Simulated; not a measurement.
# Se8Tb4Ge2, a composed functional: a self-consistent calculation at fixed positions

Program: an electronic-structure code (development build), plane waves with its own PAW datasets. The cell is a known structure type with other elements put in, then strained and with its atoms displaced. It was generated, and needn't be a real material.

## Input

Lengths are in Å, energies in eV and positions fractional. Keys for the starting density, mixing and convergence are left out.

```yaml
crystal:
  lattice:
    - [-10.127372, -0.260046, 0.399599]
    - [-0.27728, -5.369825, 3.668305]
    - [-0.010685, 5.537127, 3.906311]
  atoms:
    - { symbol: Se, position: [0.43209, 0.130871, 0.579037] }
    - { symbol: Se, position: [0.557086, 0.566699, 0.129119] }
    - { symbol: Se, position: [0.053093, 0.123, 0.56628] }
    - { symbol: Se, position: [0.930418, 0.568271, 0.142314] }
    - { symbol: Tb, position: [0.752336, 0.373197, 0.746828] }
    - { symbol: Tb, position: [0.242128, 0.706262, 0.331027] }
    - { symbol: Se, position: [0.73674, 0.83791, 0.701268] }
    - { symbol: Se, position: [0.257432, 0.702706, 0.849261] }
    - { symbol: Ge, position: [0.750302, 0.765557, 0.340285] }
    - { symbol: Ge, position: [0.237927, 0.32384, 0.787484] }
    - { symbol: Se, position: [0.753976, 0.146522, 0.306575] }
    - { symbol: Se, position: [0.246158, 0.256467, 0.10433] }
    - { symbol: Tb, position: [0.003511, 0.022868, 0.011556] }
    - { symbol: Tb, position: [0.505433, 0.000699, 0.989736] }
kpoints:
  mp_grid: { grid: [2, 3, 3], shift: [0.5, 0.5, 0.5] }
magnetization:
  spin_polarized: false
scf:
  occupations: { method: fermi_dirac }
  lower_state_search: standard
hamiltonian:
  pseudopotentials: { kind: paw }
  xc: { exchange: r2scan, correlation: pbesol }
basis:
  ecutwfc: 500
```

## Result

- Free energy: -92358.4629 eV per cell, -6597.0331 eV per atom (its zero depends on the PAW datasets)
- Energy extrapolated to zero smearing: -92358.0342 eV per cell
- Valence electrons: 232
- k-points at the start of the run: 9
- Spin: not polarised

Electrons near each atom are the smooth valence density's integral over a sphere (radii in Å: Se 1.40, Tb 1.40, Ge 1.40). The spheres may overlap, only waves up to 11 Å⁻¹ are summed, and the values aren't ionic charges.

| Atom | Electrons |
|---|---|
| Se 1 | 15.03 |
| Se 2 | 15.03 |
| Se 3 | 15.01 |
| Se 4 | 15.14 |
| Tb 5 | 16.67 |
| Tb 6 | 16.66 |
| Se 7 | 15.17 |
| Se 8 | 15.11 |
| Ge 9 | 13.02 |
| Ge 10 | 13.04 |
| Se 11 | 15.11 |
| Se 12 | 15.26 |
| Tb 13 | 16.64 |
| Tb 14 | 16.64 |

Long-wave Fourier components of the smooth valence density, as its integral over the cell times exp(-iG·r), in electrons:

| h k l | d, Å | Re | Im |
|---|---|---|---|
| 1 0 0 | 10.095 | 0.96 | 0.79 |
| 0 0 1 | 6.346 | 24.2 | -2.40 |
| 0 1 0 | 6.073 | 17.6 | -5.85 |
| 1 0 1 | 5.461 | 6.14 | -18.9 |
| 0 1 -1 | 5.444 | -32.3 | -6.10 |
| 1 1 0 | 5.432 | -9.88 | -1.21 |
| 1 0 -1 | 5.288 | -10.3 | -8.79 |
| 2 0 0 | 5.047 | -39.3 | -2.15 |
| 1 -1 0 | 5.003 | 10.1 | 7.88 |
| 1 1 -1 | 4.901 | -9.05 | 1.35 |
| 1 -1 1 | 4.689 | 5.26 | 1.22 |
| 2 1 0 | 4.072 | 32.9 | -14.6 |
| 2 0 1 | 4.021 | 25.3 | -12.7 |
| 2 0 -1 | 3.883 | 21.9 | 9.30 |

This state isn't known to be the ground state.
